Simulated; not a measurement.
# Rh3, a composed functional: a self-consistent calculation at fixed positions

Program: an electronic-structure code (development build), plane waves with its own PAW datasets. The cell is a crystal's, with a point defect. It was generated, and needn't be a real material.

## Input

Lengths are in Å, energies in eV and positions fractional. Keys for the starting density, mixing and convergence are left out.

```yaml
crystal:
  lattice:
    - [4.038358, -0.001196, 0.000325]
    - [-0.001196, 4.038173, 5.5e-05]
    - [0.000325, 5.5e-05, 4.038802]
  atoms:
    - { symbol: Rh, position: [0.013665, 0.481323, 0.510773] }
    - { symbol: Rh, position: [0.467196, 0.982963, 0.492297] }
    - { symbol: Rh, position: [0.500043, 0.518447, 0.008957] }
kpoints:
  mp_grid: { grid: [5, 5, 5], shift: [0.0, 0.0, 0.0] }
magnetization:
  spin_polarized: false
scf:
  occupations: { method: fermi_dirac, width: 0.0428 }
  lower_state_search: "off"
hamiltonian:
  pseudopotentials: { kind: paw }
  xc: { exchange: { pbe: 0.11, rpbe: 0.89 }, correlation: pbesol }
basis:
  ecutwfc: 420
```

## Result

- Free energy: -19251.0637 eV per cell, -6417.0212 eV per atom (its zero depends on the PAW datasets)
- Energy extrapolated to zero smearing: -19251.0318 eV per cell
- Valence electrons: 51
- k-points at the start of the run: 63
- Spin: not polarised

Electrons near each atom are the smooth valence density's integral over a sphere (radii in Å: Rh 1.40). The spheres may overlap, only waves up to 11 Å⁻¹ are summed, and the values aren't ionic charges.

| Atom | Electrons |
|---|---|
| Rh 1 | 15.88 |
| Rh 2 | 15.89 |
| Rh 3 | 15.87 |

Long-wave Fourier components of the smooth valence density, as its integral over the cell times exp(-iG·r), in electrons:

| h k l | d, Å | Re | Im |
|---|---|---|---|
| 0 0 1 | 4.039 | -12.9 | -0.49 |
| 1 0 0 | 4.038 | -12.6 | -3.78 |
| 0 1 0 | 4.038 | -12.8 | 1.38 |
| 1 -1 0 | 2.856 | -9.97 | 2.27 |
| 1 0 1 | 2.856 | -10.3 | 4.74 |
| 0 1 1 | 2.856 | -9.89 | 0.67 |
| 0 1 -1 | 2.856 | -10.3 | 1.88 |
| 1 0 -1 | 2.856 | -10.3 | 1.24 |
| 1 1 0 | 2.855 | -9.71 | -4.64 |
| 1 -1 1 | 2.332 | 24.3 | -0.49 |
| 1 -1 -1 | 2.332 | 24.6 | 0.73 |
| 1 1 1 | 2.331 | 24.1 | 1.21 |
| 1 1 -1 | 2.331 | 24.4 | 2.48 |
| 0 0 2 | 2.019 | 20.3 | -1.03 |

This state isn't known to be the ground state.
